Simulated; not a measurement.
# ZnCa2N2, a composed functional: a self-consistent calculation at fixed positions

Program: an electronic-structure code (development build), plane waves with its own PAW datasets. The cell is disordered. It was generated, and needn't be a real material.

## Input

Lengths are in Å, energies in eV and positions fractional. Keys for the starting density, mixing and convergence are left out.

```yaml
crystal:
  lattice:
    - [4.361166, -0.17058, -0.657473]
    - [0.325081, 4.955542, 1.280041]
    - [-1.277521, 0.149369, 4.212445]
  atoms:
    - { symbol: Zn, position: [0.22918, 0.158201, 0.443474] }
    - { symbol: Ca, position: [0.041771, 0.707065, 0.284451] }
    - { symbol: Ca, position: [0.763869, 0.378661, 0.768024] }
    - { symbol: "N", position: [0.518163, 0.940523, 0.228921] }
    - { symbol: "N", position: [0.426246, 0.778014, 0.870941] }
kpoints:
  mp_grid: { grid: [5, 4, 5], shift: [0.5, 0.0, 0.5] }
magnetization:
  spin_polarized: false
scf:
  occupations: { method: methfessel_paxton, width: 0.0124 }
  lower_state_search: "off"
hamiltonian:
  pseudopotentials: { kind: paw }
  xc: { exchange: rpw86, correlation: vwn5 }
basis:
  ecutwfc: 420
```

## Result

- Free energy: -7885.1232 eV per cell, -1577.0246 eV per atom (its zero depends on the PAW datasets)
- Energy extrapolated to zero smearing: -7885.1232 eV per cell
- Valence electrons: 42
- k-points at the start of the run: 51
- Spin: not polarised

Electrons near each atom are the smooth valence density's integral over a sphere (radii in Å: Zn 1.40, Ca 1.40, N 1.02). The spheres may overlap, only waves up to 11 Å⁻¹ are summed, and the values aren't ionic charges.

| Atom | Electrons |
|---|---|
| Zn 1 | 11.43 |
| Ca 2 | 8.71 |
| Ca 3 | 8.52 |
| N 4 | 4.57 |
| N 5 | 4.62 |

Long-wave Fourier components of the smooth valence density, as the integral over the cell of the density times exp(-iG·r), in electrons:

| h k l | d, Å | Re | Im |
|---|---|---|---|
| 0 1 0 | 4.931 | 2.91 | -0.50 |
| 1 0 0 | 3.959 | 0.74 | -6.00 |
| 0 0 1 | 3.823 | -6.32 | -4.45 |
| 1 0 -1 | 3.680 | 4.13 | 13.5 |
| 0 1 1 | 3.526 | 2.21 | 0.44 |
| 1 1 0 | 3.270 | -5.62 | -8.77 |
| 1 -1 -1 | 3.207 | -6.36 | 8.86 |
| 1 -1 0 | 2.932 | -4.25 | -7.58 |
| 1 1 -1 | 2.745 | -2.39 | -8.00 |
| 0 1 -1 | 2.685 | -8.29 | 13.2 |
| 0 2 0 | 2.465 | -7.71 | -1.58 |
| 0 2 1 | 2.393 | -5.72 | 9.11 |
| 1 0 1 | 2.291 | -10.4 | 3.32 |
| 1 1 1 | 2.287 | 12.8 | 8.91 |

This state isn't known to be the ground state.
